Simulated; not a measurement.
# InNTb3, PBE: a self-consistent calculation at fixed positions

Program: an electronic-structure code (development build), plane waves with its own PAW datasets. The cell is a known structure type with other elements put in, then strained and with its atoms displaced. It was generated, and needn't be a real material.

## Input

Lengths are in Å, energies in eV and positions fractional. Keys for the starting density, mixing and convergence are left out.

```yaml
crystal:
  lattice:
    - [4.793051, 0.003155, -0.004166]
    - [0.003155, 4.803316, 0.001752]
    - [-0.004166, 0.001752, 4.798888]
  atoms:
    - { symbol: In, position: [0.020732, 0.035195, 0.039402] }
    - { symbol: "N", position: [0.471645, 0.473277, 0.507208] }
    - { symbol: Tb, position: [0.476879, 0.532514, 0.995645] }
    - { symbol: Tb, position: [0.972699, 0.475776, 0.538705] }
    - { symbol: Tb, position: [0.5319, 0.032833, 0.493965] }
kpoints:
  mp_grid: { grid: [4, 4, 4], shift: [0.5, 0.0, 0.5] }
magnetization:
  spin_polarized: false
scf:
  occupations: { method: fermi_dirac }
  lower_state_search: "off"
hamiltonian:
  pseudopotentials: { kind: paw }
  xc: pbe
basis:
  ecutwfc: 420
```

## Result

- Free energy: -35802.0035 eV per cell, -7160.4007 eV per atom (its zero depends on the PAW datasets)
- Energy extrapolated to zero smearing: -35800.8928 eV per cell
- Valence electrons: 75
- k-points at the start of the run: 32
- Spin: not polarised

Electrons near each atom are the smooth valence density's integral over a sphere (radii in Å: In 1.40, N 1.02, Tb 1.40). The spheres may overlap, only waves up to 11 Å⁻¹ are summed, and the values aren't ionic charges.

| Atom | Electrons |
|---|---|
| In 1 | 11.59 |
| N 2 | 4.89 |
| Tb 3 | 16.97 |
| Tb 4 | 17.01 |
| Tb 5 | 17.09 |

Long-wave Fourier components of the smooth valence density, as its integral over the cell times exp(-iG·r), in electrons:

| h k l | d, Å | Re | Im |
|---|---|---|---|
| 0 1 0 | 4.803 | -9.29 | -5.41 |
| 0 0 1 | 4.799 | -9.15 | 1.17 |
| 1 0 0 | 4.793 | -9.05 | 1.30 |
| 0 1 1 | 3.396 | -1.09 | -0.10 |
| 1 1 0 | 3.395 | 0.47 | -1.34 |
| 1 0 -1 | 3.394 | 0.17 | -7.76 |
| 0 1 -1 | 3.394 | -0.84 | 11.9 |
| 1 -1 0 | 3.391 | -1.30 | 4.78 |
| 1 0 1 | 3.388 | -1.05 | -5.93 |
| 1 1 -1 | 2.772 | 33.9 | -1.76 |
| 1 -1 -1 | 2.771 | 35.2 | 8.09 |
| 1 1 1 | 2.771 | 34.6 | -8.31 |
| 1 -1 1 | 2.767 | 35.3 | 1.12 |
| 0 2 0 | 2.402 | 34.7 | -6.35 |

This state isn't known to be the ground state.
